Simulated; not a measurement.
# PtSnHf, r2SCAN: a self-consistent calculation at fixed positions

Program: an electronic-structure code (development build), plane waves with its own PAW datasets. The cell is a slab in vacuum. It was generated, and needn't be a real material.

## Input

Lengths are in Å, energies in eV and positions fractional. Keys for the starting density, mixing and convergence are left out.

```yaml
crystal:
  lattice:
    - [4.535385, 0.0, 0.0]
    - [0.01697, 4.508344, 0.0]
    - [0.0, 0.0, 18.66601519]
  atoms:
    - { symbol: Pt, position: [0.112462, 0.148545, 0.5310596] }
    - { symbol: Sn, position: [0.631554, 0.637414, 0.54462697] }
    - { symbol: Hf, position: [0.574987, 0.119639, 0.45537304] }
kpoints:
  mp_grid: { grid: [4, 4, 1], shift: [0.0, 0.0, 0.0] }
magnetization:
  spin_polarized: false
scf:
  occupations: { method: cold, width: 0.0643 }
  lower_state_search: "off"
hamiltonian:
  pseudopotentials: { kind: paw }
  xc: r2scan
efield:
  axis: 3
  dipole_correction: true
basis:
  ecutwfc: 500
```

## Result

- Free energy: -34305.7542 eV per cell, -11435.2514 eV per atom (its zero depends on the PAW datasets)
- Energy extrapolated to zero smearing: -34305.7531 eV per cell
- Valence electrons: 58
- k-points at the start of the run: 10
- Spin: not polarised

Electrons near each atom are the smooth valence density's integral over a sphere (radii in Å: Pt 1.40, Sn 1.40, Hf 1.40). The spheres may overlap, only waves up to 11 Å⁻¹ are summed, and the values aren't ionic charges.

| Atom | Electrons |
|---|---|
| Pt 1 | 16.89 |
| Sn 2 | 12.19 |
| Hf 3 | 23.91 |

Long-wave Fourier components of the smooth valence density, as its integral over the cell times exp(-iG·r), in electrons:

| h k l | d, Å | Re | Im |
|---|---|---|---|
| 0 0 1 | 18.666 | -55.3 | 0.20 |
| 0 0 2 | 9.333 | 47.8 | -0.39 |
| 0 0 3 | 6.222 | -37.0 | 0.49 |
| 0 0 4 | 4.667 | 24.7 | -0.53 |
| 1 0 0 | 4.535 | -15.2 | 8.16 |
| 0 1 0 | 4.508 | 16.9 | -17.7 |
| 1 0 1 | 4.407 | 16.5 | -2.42 |
| 1 0 -1 | 4.407 | 12.0 | -12.8 |
| 0 1 1 | 4.382 | -20.2 | 12.7 |
| 0 1 -1 | 4.382 | -12.4 | 21.5 |
| 1 0 2 | 4.079 | -15.9 | -3.78 |
| 1 0 -2 | 4.079 | -7.38 | 15.7 |
| 0 1 2 | 4.059 | 21.7 | -7.21 |
| 0 1 -2 | 4.059 | 7.33 | -23.5 |

This state isn't known to be the ground state.
